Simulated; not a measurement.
# OsYBa2O6, r2SCAN +U with spin-orbit coupling: a self-consistent calculation at fixed positions

Program: an electronic-structure code (development build), plane waves with its own PAW datasets. The cell is a known structure type with other elements put in, at an estimated volume. It was generated, and needn't be a real material.

## Input

Lengths are in Å, energies in eV and positions fractional. Keys for the starting density, mixing and convergence are left out.

```yaml
crystal:
  lattice:
    - [0.0, 4.19506321, 4.19506321]
    - [4.19506321, 0.0, 4.19506321]
    - [4.19506321, 4.19506321, 0.0]
  atoms:
    - { symbol: Os, position: [0.0, 0.0, 0.0] }
    - { symbol: "Y", position: [0.5, 0.5, 0.5] }
    - { symbol: Ba, position: [0.25, 0.25, 0.25] }
    - { symbol: Ba, position: [0.75, 0.75, 0.75] }
    - { symbol: O, position: [0.765788605, 0.234211395, 0.234211395] }
    - { symbol: O, position: [0.234211395, 0.765788605, 0.765788605] }
    - { symbol: O, position: [0.234211395, 0.765788605, 0.234211395] }
    - { symbol: O, position: [0.765788605, 0.234211395, 0.765788605] }
    - { symbol: O, position: [0.234211395, 0.234211395, 0.765788605] }
    - { symbol: O, position: [0.765788605, 0.765788605, 0.234211395] }
kpoints:
  mp_grid: { grid: [4, 4, 4], shift: [0.0, 0.0, 0.0] }
magnetization:
  noncollinear: true
  spin_orbit: true
scf:
  occupations: { method: gaussian, width: 0.0801 }
hamiltonian:
  pseudopotentials: { kind: paw_fr }
  xc: r2scan
  hubbard:
    projectors: all-electron-ortho-atomic
    sites: [{ species: Os, l: d, u_eff: 2.69 }]
basis:
  ecutwfc: 500
```

## Result

- Free energy: -30550.3260 eV per cell, -3055.0326 eV per atom (its zero depends on the PAW datasets)
- Energy extrapolated to zero smearing: -30550.3170 eV per cell
- Valence electrons: 83
- k-points at the start of the run: 8
- Spin: spinor wavefunctions, with every site's spin moment under 0.01 μB

Electrons near each atom are the smooth valence density's integral over a sphere (radii in Å: Os 1.40, Y 1.40, Ba 1.40, O 0.95). The spheres may overlap, only waves up to 11 Å⁻¹ are summed, and the values aren't ionic charges.

| Atom | Electrons |
|---|---|
| Os 1 | 15.49 |
| Y 2 | 9.15 |
| Ba 3 | 7.36 |
| Ba 4 | 7.36 |
| O 5 | 5.74 |
| O 6 | 5.74 |
| O 7 | 5.74 |
| O 8 | 5.74 |
| O 9 | 5.74 |
| O 10 | 5.74 |

Eigenvalues of the Hubbard occupation matrices (spin and orbital together):

- Os 1 5d: 0.36 0.36 0.42 0.42 0.42 0.42 0.86 0.86 0.86 0.86

Long-wave Fourier components of the smooth valence density, as its integral over the cell times exp(-iG·r), in electrons:

| h k l | d, Å | Re | Im |
|---|---|---|---|
| 0 0 1 | 4.844 | 7.76 | 0.00 |
| 0 1 0 | 4.844 | 7.76 | 0.00 |
| 1 0 0 | 4.844 | 7.76 | 0.00 |
| 1 1 1 | 4.844 | 7.76 | 0.00 |
| 0 1 1 | 4.195 | 18.4 | 0.00 |
| 1 0 1 | 4.195 | 18.4 | 0.00 |
| 1 1 0 | 4.195 | 18.4 | 0.00 |
| 0 1 -1 | 2.966 | 12.0 | 0.00 |
| 1 0 -1 | 2.966 | 12.0 | 0.00 |
| 1 1 2 | 2.966 | 12.0 | 0.00 |
| 1 2 1 | 2.966 | 12.0 | 0.00 |
| 1 -1 0 | 2.966 | 12.0 | 0.00 |
| 2 1 1 | 2.966 | 12.0 | 0.00 |
| 0 1 2 | 2.530 | 2.31 | 0.00 |

A later search on this cell and these settings reached a state 94 meV per atom lower, so the state above isn't the ground state.
